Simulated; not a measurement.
# Ga3Mg3As3, PBE: a self-consistent calculation at fixed positions

Program: an electronic-structure code (development build), plane waves with its own PAW datasets. The cell is a known structure type with other elements put in, then strained and with its atoms displaced. It was generated, and needn't be a real material.

## Input

Lengths are in Å, energies in eV and positions fractional. Keys for the starting density, mixing and convergence are left out.

```yaml
crystal:
  lattice:
    - [7.447353, -0.064366, 0.02982]
    - [-3.779419, 6.163059, -0.197996]
    - [0.018028, -0.127813, 4.435343]
  atoms:
    - { symbol: Ga, position: [0.31971, 0.637224, 0.52416] }
    - { symbol: Ga, position: [0.72142, 0.350417, 0.523488] }
    - { symbol: Ga, position: [0.001214, 0.998582, 0.987667] }
    - { symbol: Mg, position: [0.247072, 0.959652, 0.515843] }
    - { symbol: Mg, position: [0.733252, 0.741458, 0.468677] }
    - { symbol: Mg, position: [0.993654, 0.221154, 0.500881] }
    - { symbol: As, position: [0.574949, 0.960393, 0.995572] }
    - { symbol: As, position: [0.388116, 0.401775, 0.930435] }
    - { symbol: As, position: [0.025107, 0.64166, 0.005805] }
kpoints:
  mp_grid: { grid: [3, 3, 4], shift: [0.5, 0.0, 0.5] }
magnetization:
  spin_polarized: false
scf:
  occupations: { method: fermi_dirac }
  lower_state_search: "off"
hamiltonian:
  pseudopotentials: { kind: paw }
  xc: pbe
basis:
  ecutwfc: 420
```

## Result

- Free energy: -31688.1837 eV per cell, -3520.9093 eV per atom (its zero depends on the PAW datasets)
- Energy extrapolated to zero smearing: -31688.1150 eV per cell
- Valence electrons: 114
- k-points at the start of the run: 18
- Spin: not polarised

Electrons near each atom are the smooth valence density's integral over a sphere (radii in Å: Ga 1.40, Mg 1.40, As 1.40). The spheres may overlap, only waves up to 11 Å⁻¹ are summed, and the values aren't ionic charges.

| Atom | Electrons |
|---|---|
| Ga 1 | 11.91 |
| Ga 2 | 11.75 |
| Ga 3 | 11.99 |
| Mg 4 | 8.82 |
| Mg 5 | 8.82 |
| Mg 6 | 8.94 |
| As 7 | 13.69 |
| As 8 | 13.74 |
| As 9 | 13.80 |

Long-wave Fourier components of the smooth valence density, as its integral over the cell times exp(-iG·r), in electrons:

| h k l | d, Å | Re | Im |
|---|---|---|---|
| 1 -1 0 | 6.412 | 0.20 | 3.68 |
| 1 0 0 | 6.314 | 3.88 | -3.59 |
| 0 1 0 | 6.122 | 0.54 | 7.87 |
| 0 0 1 | 4.429 | 0.68 | 8.36 |
| 2 -1 0 | 3.723 | 7.34 | -13.7 |
| 1 -1 1 | 3.709 | 6.99 | 0.46 |
| 0 1 -1 | 3.693 | 5.00 | 7.89 |
| 1 0 -1 | 3.668 | -2.88 | -0.02 |
| 1 -2 0 | 3.606 | 2.00 | 9.91 |
| 1 0 1 | 3.586 | 7.16 | -8.42 |
| 1 -1 -1 | 3.583 | 7.68 | -4.13 |
| 1 1 0 | 3.553 | 11.0 | 5.34 |
| 0 1 1 | 3.493 | 13.4 | 0.70 |
| 2 -2 0 | 3.206 | 9.33 | 9.88 |

This state isn't known to be the ground state.
